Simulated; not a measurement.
# Bi2Ba2Zn2, PBE0: a self-consistent calculation at fixed positions

Program: an electronic-structure code (development build), plane waves with its own PAW datasets. The cell is a known structure type with other elements put in, then strained and with its atoms displaced. It was generated, and needn't be a real material.

## Input

Lengths are in Å, energies in eV and positions fractional. Keys for the starting density, mixing and convergence are left out.

```yaml
crystal:
  lattice:
    - [2.514073, 4.382075, -0.117103]
    - [-2.263898, 4.237636, -0.022216]
    - [-0.175215, -0.14853, 8.805301]
  atoms:
    - { symbol: Bi, position: [0.318697, 0.327275, 0.741509] }
    - { symbol: Bi, position: [0.672379, 0.652708, 0.247959] }
    - { symbol: Ba, position: [0.34642, 0.328629, 0.254012] }
    - { symbol: Ba, position: [0.684113, 0.641787, 0.734428] }
    - { symbol: Zn, position: [0.987712, 0.014135, 0.982962] }
    - { symbol: Zn, position: [0.991192, 0.03081, 0.500476] }
kpoints:
  mp_grid: { grid: [3, 3, 1], shift: [0, 0, 0] }
magnetization:
  spin_polarized: false
scf:
  occupations: { method: fermi_dirac }
hamiltonian:
  pseudopotentials: { kind: paw }
  xc: pbe0
basis:
  ecutwfc: 420
```

## Result

The hybrid ran on the mesh above. Its free energy and density were then corrected to a 4×5×2 mesh, by adding the change that a PBE run showed between the two meshes.

- Free energy: -43335.3963 eV per cell, -7222.5660 eV per atom (its zero depends on the PAW datasets)
- Valence electrons: 74
- k-points at the start of the run: 5
- Spin: not polarised

Electrons near each atom are the smooth valence density's integral over a sphere (radii in Å: Bi 1.40, Ba 1.40, Zn 1.40). The spheres may overlap, only waves up to 11 Å⁻¹ are summed, and the values aren't ionic charges.

| Atom | Electrons |
|---|---|
| Bi 1 | 13.15 |
| Bi 2 | 13.15 |
| Ba 3 | 7.64 |
| Ba 4 | 7.65 |
| Zn 5 | 10.88 |
| Zn 6 | 10.87 |

Long-wave Fourier components of the smooth valence density, as its integral over the cell times exp(-iG·r), in electrons:

| h k l | d, Å | Re | Im |
|---|---|---|---|
| 0 0 1 | 8.797 | -1.71 | 1.18 |
| 0 0 2 | 4.398 | -13.8 | -0.24 |
| 1 1 0 | 4.303 | 3.16 | -2.49 |
| 1 0 0 | 4.278 | 4.80 | 1.59 |
| 0 1 0 | 4.072 | 2.58 | -3.93 |
| 1 0 -1 | 3.925 | -8.81 | -1.98 |
| 1 1 -1 | 3.914 | 8.65 | 1.50 |
| 1 1 1 | 3.818 | -7.32 | 0.48 |
| 1 0 1 | 3.774 | 9.52 | 2.79 |
| 0 1 1 | 3.721 | 9.44 | 2.63 |
| 0 1 -1 | 3.670 | -8.16 | -0.09 |
| 1 0 -2 | 3.146 | 27.9 | -1.39 |
| 1 1 -2 | 3.125 | 29.3 | -3.16 |
| 1 1 2 | 3.029 | 28.0 | 2.05 |

This state isn't known to be the ground state.
